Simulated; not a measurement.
# Au2Cr2S4, r2SCAN: a self-consistent calculation at fixed positions

Program: an electronic-structure code (development build), plane waves with its own PAW datasets. The cell is strained, with displaced atoms. It was generated, and needn't be a real material.

## Input

Lengths are in Å, energies in eV and positions fractional. Keys for the starting density, mixing and convergence are left out.

```yaml
crystal:
  lattice:
    - [5.199512, 3.050635, 0.09436]
    - [-1.670671, 2.942381, 0.017097]
    - [1.812538, 1.103258, 7.145937]
  atoms:
    - { symbol: Au, position: [0.16252, 0.010776, 0.514326] }
    - { symbol: Au, position: [0.668086, 0.52397, 0.488308] }
    - { symbol: Cr, position: [0.177345, 0.491203, 0.01847] }
    - { symbol: Cr, position: [0.685531, 0.993082, 0.010015] }
    - { symbol: S, position: [0.072229, 0.995586, 0.815934] }
    - { symbol: S, position: [0.552969, 0.464202, 0.832649] }
    - { symbol: S, position: [0.255171, 0.028919, 0.183063] }
    - { symbol: S, position: [0.755003, 0.518362, 0.194488] }
kpoints:
  mp_grid: { grid: [3, 5, 3], shift: [0.5, 0.5, 0.0] }
magnetization:
  spin_polarized: true
scf:
  occupations: { method: fermi_dirac }
hamiltonian:
  pseudopotentials: { kind: paw }
  xc: r2scan
basis:
  ecutwfc: 500
```

## Result

- Free energy: -36720.3583 eV per cell, -4590.0448 eV per atom (its zero depends on the PAW datasets)
- Energy extrapolated to zero smearing: -36720.3577 eV per cell
- Valence electrons: 90
- k-points at the start of the run: 23
- Spin: collinear
- Total spin moment of the cell: about 0.0 μB

Electrons near each atom are the smooth valence density's integral over a sphere (radii in Å: Au 1.40, Cr 1.40, S 1.32). The spheres may overlap, only waves up to 11 Å⁻¹ are summed, and the values aren't ionic charges. The spin moments are the program's own, from other spheres that don't overlap.

| Atom | Electrons | Spin moment, μB |
|---|---|---|
| Au 1 | 18.01 | 0.00 |
| Au 2 | 18.02 | -0.01 |
| Cr 3 | 13.73 | -2.39 |
| Cr 4 | 13.56 | 2.50 |
| S 5 | 5.71 | -0.01 |
| S 6 | 5.54 | -0.01 |
| S 7 | 5.69 | 0.00 |
| S 8 | 5.89 | 0.00 |

Long-wave Fourier components of the smooth valence density, as its integral over the cell times exp(-iG·r), in electrons:

| h k l | d, Å | Re | Im |
|---|---|---|---|
| 0 0 1 | 7.112 | -0.41 | -2.34 |
| 1 0 0 | 5.752 | 0.85 | 0.01 |
| 1 0 1 | 5.318 | 1.93 | 0.67 |
| 1 0 -1 | 3.933 | -2.40 | -1.21 |
| 0 0 2 | 3.556 | 37.9 | -3.36 |
| 1 0 2 | 3.535 | -4.60 | -2.48 |
| 0 1 0 | 3.383 | 0.15 | 0.11 |
| 0 1 1 | 3.067 | 0.37 | 1.28 |
| 0 1 -1 | 3.044 | -0.57 | -4.17 |
| 2 0 1 | 2.996 | 1.35 | 13.8 |
| 1 1 0 | 2.930 | 4.72 | -10.7 |
| 1 -1 0 | 2.902 | 11.6 | -8.52 |
| 1 1 1 | 2.877 | -17.5 | 40.0 |
| 2 0 0 | 2.876 | -24.2 | -36.5 |

This state isn't known to be the ground state.
